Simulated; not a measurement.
# C2MnGeTe4, HSE06: a self-consistent calculation at fixed positions

Program: an electronic-structure code (development build), plane waves with its own PAW datasets. The cell is a known structure type with other elements put in, at an estimated volume. It was generated, and needn't be a real material.

## Input

Lengths are in Å, energies in eV and positions fractional. Keys for the starting density, mixing and convergence are left out.

```yaml
crystal:
  lattice:
    - [-3.916724, 3.916724, 3.247071]
    - [3.916724, -3.916724, 3.247071]
    - [3.916724, 3.916724, -3.247071]
  atoms:
    - { symbol: C, position: [0.5, 0.0, 0.5] }
    - { symbol: C, position: [0.0, 0.5, 0.5] }
    - { symbol: Mn, position: [0.5, 0.5, 0.0] }
    - { symbol: Ge, position: [0.0, 0.0, 0.0] }
    - { symbol: Te, position: [0.40448, 0.40448, 0.34576] }
    - { symbol: Te, position: [0.59552, 0.94128, 0.0] }
    - { symbol: Te, position: [0.05872, 0.05872, 0.65424] }
    - { symbol: Te, position: [0.94128, 0.59552, 0.0] }
kpoints:
  mp_grid: { grid: [2, 2, 2], shift: [0, 0, 0] }
magnetization:
  spin_polarized: false
scf:
  occupations: { method: fermi_dirac }
hamiltonian:
  pseudopotentials: { kind: paw }
  xc: hse06
basis:
  ecutwfc: 420
```

## Result

The hybrid ran on the mesh above. Its free energy and density were then corrected to a 4×4×3 mesh, by adding the change that a PBE run showed between the two meshes.

- Free energy: -36614.3850 eV per cell, -4576.7981 eV per atom (its zero depends on the PAW datasets)
- Valence electrons: 101
- k-points at the start of the run: 4
- Spin: not polarised

Electrons near each atom are the smooth valence density's integral over a sphere (radii in Å: C 1.06, Mn 1.40, Ge 1.40, Te 1.40). The spheres may overlap, only waves up to 11 Å⁻¹ are summed, and the values aren't ionic charges.

| Atom | Electrons |
|---|---|
| C 1 | 2.85 |
| C 2 | 2.85 |
| Mn 3 | 14.39 |
| Ge 4 | 13.44 |
| Te 5 | 14.10 |
| Te 6 | 14.10 |
| Te 7 | 14.10 |
| Te 8 | 14.10 |

Long-wave Fourier components of the smooth valence density, as its integral over the cell times exp(-iG·r), in electrons:

| h k l | d, Å | Re | Im |
|---|---|---|---|
| 0 0 1 | 5.539 | 30.3 | 0.00 |
| 1 -1 0 | 5.539 | 30.3 | 0.00 |
| 0 1 0 | 5.000 | 1.74 | 0.00 |
| 0 1 -1 | 5.000 | 1.74 | 0.00 |
| 1 0 0 | 5.000 | 1.74 | 0.00 |
| 1 0 -1 | 5.000 | 1.74 | 0.00 |
| 1 -1 1 | 3.917 | 2.70 | 0.00 |
| 1 -1 -1 | 3.917 | 2.70 | 0.00 |
| 1 1 -1 | 3.247 | -13.6 | 0.00 |
| 0 1 1 | 3.083 | -1.96 | 27.8 |
| 0 1 -2 | 3.083 | -1.96 | 27.8 |
| 1 0 1 | 3.083 | -1.96 | 27.8 |
| 1 -2 1 | 3.083 | -1.96 | 27.8 |
| 1 0 -2 | 3.083 | -1.96 | 27.8 |

This state isn't known to be the ground state.
